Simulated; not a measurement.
# Ga4Ca2Al4, a composed functional: a self-consistent calculation at fixed positions

Program: an electronic-structure code (development build), plane waves with its own PAW datasets. The cell is a crystal's, with a point defect. It was generated, and needn't be a real material.

## Input

Lengths are in Å, energies in eV and positions fractional. Keys for the starting density, mixing and convergence are left out.

```yaml
crystal:
  lattice:
    - [-0.039069, 8.543837, 0.010656]
    - [4.298845, -0.019535, -0.021406]
    - [2.167213, 2.119333, -5.571647]
  atoms:
    - { symbol: Ga, position: [0.191618, 0.417501, 0.26411] }
    - { symbol: Ca, position: [0.689953, 0.355428, 0.226296] }
    - { symbol: Ga, position: [0.328297, 0.623383, 0.763465] }
    - { symbol: Ga, position: [0.80409, 0.606651, 0.776479] }
    - { symbol: Ca, position: [0.992728, 0.995308, 0.99484] }
    - { symbol: Ga, position: [0.486529, 0.991595, 0.008941] }
    - { symbol: Al, position: [0.376314, 0.237576, 0.4966] }
    - { symbol: Al, position: [0.871321, 0.250072, 0.513341] }
    - { symbol: Al, position: [0.13621, 0.751986, 0.487486] }
    - { symbol: Al, position: [0.619125, 0.697198, 0.530322] }
kpoints:
  mp_grid: { grid: [3, 5, 3], shift: [0.5, 0.5, 0.0] }
magnetization:
  spin_polarized: false
scf:
  occupations: { method: fermi_dirac }
  lower_state_search: "off"
hamiltonian:
  pseudopotentials: { kind: paw }
  xc: { exchange: { rpw86: 0.72, b88: 0.28 }, correlation: pbe }
basis:
  ecutwfc: 420
```

## Result

- Free energy: -21075.6114 eV per cell, -2107.5611 eV per atom (its zero depends on the PAW datasets)
- Energy extrapolated to zero smearing: -21075.5384 eV per cell
- Valence electrons: 84
- k-points at the start of the run: 23
- Spin: not polarised

Electrons near each atom are the smooth valence density's integral over a sphere (radii in Å: Ga 1.40, Ca 1.40, Al 1.40). The spheres may overlap, only waves up to 11 Å⁻¹ are summed, and the values aren't ionic charges.

| Atom | Electrons |
|---|---|
| Ga 1 | 12.26 |
| Ca 2 | 8.90 |
| Ga 3 | 12.17 |
| Ga 4 | 12.25 |
| Ca 5 | 8.42 |
| Ga 6 | 11.66 |
| Al 7 | 2.17 |
| Al 8 | 2.14 |
| Al 9 | 2.14 |
| Al 10 | 2.21 |

Long-wave Fourier components of the smooth valence density, as its integral over the cell times exp(-iG·r), in electrons:

| h k l | d, Å | Re | Im |
|---|---|---|---|
| 1 0 0 | 7.982 | -4.10 | -2.98 |
| 1 0 1 | 5.595 | -8.14 | 0.45 |
| 0 0 1 | 5.563 | 15.0 | 3.22 |
| 0 1 1 | 4.023 | -8.63 | -0.46 |
| 0 1 0 | 3.996 | -12.1 | 3.82 |
| 2 0 0 | 3.991 | -9.79 | 5.87 |
| 2 0 1 | 3.985 | -11.4 | 2.72 |
| 1 0 -1 | 3.951 | 0.35 | 4.12 |
| 1 -1 0 | 3.791 | -4.87 | 3.94 |
| 1 1 1 | 3.776 | 4.35 | 1.35 |
| 1 -1 -1 | 3.434 | -7.72 | -5.34 |
| 1 1 0 | 3.390 | -3.77 | 1.02 |
| 2 -1 0 | 3.044 | 45.2 | 0.74 |
| 2 1 1 | 3.016 | 44.2 | -2.01 |

This state isn't known to be the ground state.
